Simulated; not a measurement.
# Au8In4Rb2, a composed functional: a self-consistent calculation at fixed positions

Program: an electronic-structure code (development build), plane waves with its own PAW datasets. The cell is a slab in vacuum. It was generated, and needn't be a real material.

## Input

Lengths are in Å, energies in eV and positions fractional. Keys for the starting density, mixing and convergence are left out.

```yaml
crystal:
  lattice:
    - [8.218278, 0.0, 0.0]
    - [-0.317476, 9.001785, 0.0]
    - [0.0, 0.0, 20.45500602]
  atoms:
    - { symbol: Au, position: [0.761582, 0.091327, 0.52486016] }
    - { symbol: Au, position: [0.74589, 0.587605, 0.43217429] }
    - { symbol: Au, position: [0.297752, 0.272973, 0.4320195] }
    - { symbol: Au, position: [0.253471, 0.810902, 0.53214967] }
    - { symbol: Au, position: [0.572452, 0.788346, 0.53364012] }
    - { symbol: Au, position: [0.622347, 0.250416, 0.42479851] }
    - { symbol: Au, position: [0.086232, 0.57264, 0.4155462] }
    - { symbol: Au, position: [0.123756, 0.111211, 0.52679542] }
    - { symbol: In, position: [0.438106, 0.097502, 0.51497948] }
    - { symbol: In, position: [0.410219, 0.548847, 0.42934513] }
    - { symbol: In, position: [0.968724, 0.276702, 0.429287] }
    - { symbol: In, position: [0.8935, 0.794451, 0.52423669] }
    - { symbol: Rb, position: [0.662166, 0.462131, 0.57674334] }
    - { symbol: Rb, position: [0.216832, 0.40312, 0.5844538] }
kpoints:
  mp_grid: { grid: [3, 2, 1], shift: [0.5, 0.0, 0.0] }
magnetization:
  spin_polarized: false
scf:
  occupations: { method: cold, width: 0.0131 }
  lower_state_search: "off"
hamiltonian:
  pseudopotentials: { kind: paw }
  xc: { exchange: r2scan, correlation: pbesol }
efield:
  axis: 3
  dipole_correction: true
basis:
  ecutwfc: 500
```

## Result

- Free energy: -134468.4243 eV per cell, -9604.8874 eV per atom (its zero depends on the PAW datasets)
- Energy extrapolated to zero smearing: -134468.4245 eV per cell
- Valence electrons: 222
- k-points at the start of the run: 4
- Spin: not polarised

Electrons near each atom are the smooth valence density's integral over a sphere (radii in Å: Au 1.40, In 1.40, Rb 1.40). The spheres may overlap, only waves up to 11 Å⁻¹ are summed, and the values aren't ionic charges.

| Atom | Electrons |
|---|---|
| Au 1 | 17.83 |
| Au 2 | 17.79 |
| Au 3 | 17.99 |
| Au 4 | 17.78 |
| Au 5 | 17.86 |
| Au 6 | 17.85 |
| Au 7 | 17.78 |
| Au 8 | 17.89 |
| In 9 | 11.58 |
| In 10 | 11.42 |
| In 11 | 11.39 |
| In 12 | 11.36 |
| Rb 13 | 7.49 |
| Rb 14 | 7.50 |

Long-wave Fourier components of the smooth valence density, as its integral over the cell times exp(-iG·r), in electrons:

| h k l | d, Å | Re | Im |
|---|---|---|---|
| 0 0 1 | 20.455 | -205 | -19.3 |
| 0 0 2 | 10.227 | 159 | 30.9 |
| 0 1 0 | 9.002 | -8.46 | -15.5 |
| 0 1 1 | 8.239 | -10.4 | 35.6 |
| 0 1 -1 | 8.239 | 15.0 | -10.3 |
| 1 0 0 | 8.213 | -8.19 | -2.82 |
| 1 0 1 | 7.622 | 9.01 | 0.20 |
| 1 0 -1 | 7.622 | 7.14 | 4.20 |
| 0 0 3 | 6.818 | -98.2 | -30.0 |
| 0 1 2 | 6.757 | 37.0 | -46.2 |
| 0 1 -2 | 6.757 | -9.24 | 36.1 |
| 1 0 2 | 6.404 | -9.35 | 2.38 |
| 1 0 -2 | 6.404 | -5.87 | -3.70 |
| 1 -1 0 | 6.177 | 5.01 | -0.65 |

This state isn't known to be the ground state.
